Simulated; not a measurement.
# Al2S8P2, r2SCAN: a self-consistent calculation at fixed positions

Program: an electronic-structure code (development build), plane waves with its own PAW datasets. The cell is a slab in vacuum. It was generated, and needn't be a real material.

## Input

Lengths are in Å, energies in eV and positions fractional. Keys for the starting density, mixing and convergence are left out.

```yaml
crystal:
  lattice:
    - [5.576073, 0.0, 0.0]
    - [-0.002967, 5.647867, 0.0]
    - [0.0, 0.0, 24.98755045]
  atoms:
    - { symbol: Al, position: [0.513113, 0.994463, 0.3401694] }
    - { symbol: S, position: [0.218084, 0.262276, 0.56870508] }
    - { symbol: S, position: [0.812772, 0.715991, 0.568136] }
    - { symbol: S, position: [0.178685, 0.732611, 0.47620683] }
    - { symbol: S, position: [0.795383, 0.280389, 0.47566253] }
    - { symbol: Al, position: [0.015893, 0.994022, 0.51876478] }
    - { symbol: S, position: [0.726693, 0.787115, 0.39021873] }
    - { symbol: S, position: [0.275795, 0.202597, 0.3898487] }
    - { symbol: S, position: [0.7514, 0.207498, 0.6598306] }
    - { symbol: S, position: [0.259037, 0.803804, 0.65551336] }
    - { symbol: P, position: [0.010648, 0.511364, 0.5183452] }
    - { symbol: P, position: [0.006012, 0.958586, 0.34419839] }
kpoints:
  mp_grid: { grid: [3, 3, 1], shift: [0.5, 0.5, 0.0] }
magnetization:
  spin_polarized: false
scf:
  occupations: { method: fermi_dirac }
  lower_state_search: "off"
hamiltonian:
  pseudopotentials: { kind: paw }
  xc: r2scan
efield:
  axis: 3
  dipole_correction: true
basis:
  ecutwfc: 500
```

## Result

- Free energy: -9841.3519 eV per cell, -820.1127 eV per atom (its zero depends on the PAW datasets)
- Energy extrapolated to zero smearing: -9841.1810 eV per cell
- Valence electrons: 64
- k-points at the start of the run: 5
- Spin: not polarised

Electrons near each atom are the smooth valence density's integral over a sphere (radii in Å: Al 1.40, S 1.32, P 1.39). The spheres may overlap, only waves up to 11 Å⁻¹ are summed, and the values aren't ionic charges.

| Atom | Electrons |
|---|---|
| Al 1 | 2.33 |
| S 2 | 5.30 |
| S 3 | 5.47 |
| S 4 | 5.83 |
| S 5 | 5.47 |
| Al 6 | 2.75 |
| S 7 | 5.46 |
| S 8 | 5.30 |
| S 9 | 4.68 |
| S 10 | 4.69 |
| P 11 | 5.74 |
| P 12 | 4.37 |

Long-wave Fourier components of the smooth valence density, as the integral over the cell of the density times exp(-iG·r), in electrons:

| h k l | d, Å | Re | Im |
|---|---|---|---|
| 0 0 1 | 24.988 | -50.2 | -0.05 |
| 0 0 2 | 12.494 | 20.2 | 0.62 |
| 0 0 3 | 8.329 | 3.44 | -1.03 |
| 0 0 4 | 6.247 | -8.08 | -0.16 |
| 0 1 0 | 5.648 | 5.93 | 1.20 |
| 1 0 0 | 5.576 | 11.8 | -0.34 |
| 0 1 1 | 5.509 | -0.84 | -5.00 |
| 0 1 -1 | 5.509 | -2.84 | 3.19 |
| 1 0 1 | 5.442 | -10.6 | 0.67 |
| 1 0 -1 | 5.442 | -10.9 | 0.16 |
| 0 1 2 | 5.146 | -7.30 | 5.55 |
| 0 1 -2 | 5.146 | -5.45 | -5.11 |
| 1 0 2 | 5.092 | 8.02 | -1.92 |
| 1 0 -2 | 5.092 | 9.05 | 1.04 |

This state isn't known to be the ground state.
